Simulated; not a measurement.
# Mg3Y3Ag3, a composed functional: a self-consistent calculation at fixed positions

Program: an electronic-structure code (development build), plane waves with its own PAW datasets. The cell is a crystal's, with a point defect. It was generated, and needn't be a real material.

## Input

Lengths are in Å, energies in eV and positions fractional. Keys for the starting density, mixing and convergence are left out.

```yaml
crystal:
  lattice:
    - [3.915791, 6.994089, 0.115161]
    - [-3.628599, 6.828279, -0.202363]
    - [0.171507, -0.027194, 4.236328]
  atoms:
    - { symbol: Mg, position: [0.594647, 0.40141, 0.47887] }
    - { symbol: "Y", position: [0.39691, 0.001969, 0.483919] }
    - { symbol: "Y", position: [0.016068, 0.582328, 0.483003] }
    - { symbol: Ag, position: [0.322185, 0.348547, 0.01402] }
    - { symbol: Ag, position: [0.66943, 0.675509, 0.00438] }
    - { symbol: Ag, position: [0.012637, 0.998486, 0.491745] }
    - { symbol: "Y", position: [0.255275, 0.745225, 0.009758] }
    - { symbol: Mg, position: [0.750028, 0.994694, 0.970596] }
    - { symbol: Mg, position: [0.997915, 0.248223, 0.989094] }
kpoints:
  mp_grid: { grid: [3, 3, 4], shift: [0.0, 0.0, 0.5] }
magnetization:
  spin_polarized: false
scf:
  occupations: { method: fermi_dirac, width: 0.0204 }
  lower_state_search: "off"
hamiltonian:
  pseudopotentials: { kind: paw }
  xc: { exchange: rpbe, correlation: pbe }
basis:
  ecutwfc: 420
```

## Result

- Free energy: -40142.9237 eV per cell, -4460.3249 eV per atom (its zero depends on the PAW datasets)
- Energy extrapolated to zero smearing: -40142.9179 eV per cell
- Valence electrons: 120
- k-points at the start of the run: 18
- Spin: not polarised

Electrons near each atom are the smooth valence density's integral over a sphere (radii in Å: Mg 1.40, Y 1.40, Ag 1.40). The spheres may overlap, only waves up to 11 Å⁻¹ are summed, and the values aren't ionic charges.

| Atom | Electrons |
|---|---|
| Mg 1 | 8.74 |
| Y 2 | 8.78 |
| Y 3 | 8.81 |
| Ag 4 | 18.16 |
| Ag 5 | 18.09 |
| Ag 6 | 18.22 |
| Y 7 | 8.97 |
| Mg 8 | 8.88 |
| Mg 9 | 8.94 |

Long-wave Fourier components of the smooth valence density, as the integral over the cell of the density times exp(-iG·r), in electrons:

| h k l | d, Å | Re | Im |
|---|---|---|---|
| 1 1 0 | 6.906 | 2.64 | -0.27 |
| 1 0 0 | 6.729 | 4.39 | -3.15 |
| 0 1 0 | 6.487 | 2.17 | 0.99 |
| 0 0 1 | 4.225 | 16.3 | -3.56 |
| 2 1 0 | 4.005 | 26.8 | -2.64 |
| 1 2 0 | 3.853 | 26.4 | -4.95 |
| 1 -1 0 | 3.760 | 28.5 | 3.70 |
| 1 0 1 | 3.691 | -17.5 | 3.57 |
| 0 1 -1 | 3.675 | -16.1 | -1.05 |
| 1 1 -1 | 3.629 | -20.1 | 1.73 |
| 1 1 1 | 3.579 | -20.3 | 1.13 |
| 1 0 -1 | 3.475 | -11.8 | 1.14 |
| 2 2 0 | 3.453 | 3.26 | -1.13 |
| 0 1 1 | 3.419 | -15.4 | 3.47 |

This state isn't known to be the ground state.
